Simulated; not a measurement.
# CuLuO2, PBE with spin-orbit coupling: a self-consistent calculation at fixed positions

Program: an electronic-structure code (development build), plane waves with its own PAW datasets. The cell is a known structure type with other elements put in, at an estimated volume. It was generated, and needn't be a real material.

## Input

Lengths are in Å, energies in eV and positions fractional. Keys for the starting density, mixing and convergence are left out.

```yaml
crystal:
  lattice:
    - [2.94701015, 0.0, 0.0]
    - [-1.47350457, 2.55218822, 0.0]
    - [0.0, -1.70145612, 5.53286409]
  atoms:
    - { symbol: Cu, position: [0.0, 0.0, 0.0], spin: 1, spin_axis: [0.0, -0.29393, 0.95583] }
    - { symbol: Lu, position: [0.5, 0.0, 0.5] }
    - { symbol: O, position: [0.223, 0.446, 0.669] }
    - { symbol: O, position: [0.777, 0.554, 0.331] }
kpoints:
  mp_grid: { grid: [7, 7, 3], shift: [0.0, 0.0, 0.5] }
magnetization:
  noncollinear: true
  spin_orbit: true
scf:
  occupations: { method: cold, width: 0.0838 }
hamiltonian:
  pseudopotentials: { kind: paw_fr }
  xc: pbe
basis:
  ecutwfc: 420
```

## Result

- Free energy: -22508.5952 eV per cell, -5627.1488 eV per atom (its zero depends on the PAW datasets)
- Energy extrapolated to zero smearing: -22508.5952 eV per cell
- Valence electrons: 56
- k-points at the start of the run: 44
- Spin: spinor wavefunctions, with every site's spin moment under 0.01 μB

Electrons near each atom are the smooth valence density's integral over a sphere (radii in Å: Cu 1.40, Lu 1.40, O 0.95). The spheres may overlap, only waves up to 11 Å⁻¹ are summed, and the values aren't ionic charges.

| Atom | Electrons |
|---|---|
| Cu 1 | 18.13 |
| Lu 2 | 24.94 |
| O 3 | 5.96 |
| O 4 | 5.96 |

Long-wave Fourier components of the smooth valence density, as the integral over the cell of the density times exp(-iG·r), in electrons:

| h k l | d, Å | Re | Im |
|---|---|---|---|
| 0 0 1 | 5.533 | -10.0 | 0.00 |
| 0 0 2 | 2.766 | 26.1 | 0.00 |
| 0 1 -1 | 2.522 | -0.73 | 0.00 |
| 1 0 0 | 2.522 | -0.73 | 0.00 |
| 1 -1 0 | 2.522 | -0.73 | 0.00 |
| 0 1 0 | 2.439 | 20.9 | 0.00 |
| 1 0 -1 | 2.439 | 20.9 | 0.00 |
| 1 -1 1 | 2.439 | 20.9 | 0.00 |
| 0 1 -2 | 2.174 | 31.2 | 0.00 |
| 1 0 1 | 2.174 | 31.2 | 0.00 |
| 1 -1 -1 | 2.174 | 31.2 | 0.00 |
| 0 1 1 | 2.023 | 3.58 | 0.00 |
| 1 0 -2 | 2.023 | 3.58 | 0.00 |
| 1 -1 2 | 2.023 | 3.58 | 0.00 |

This state isn't known to be the ground state.
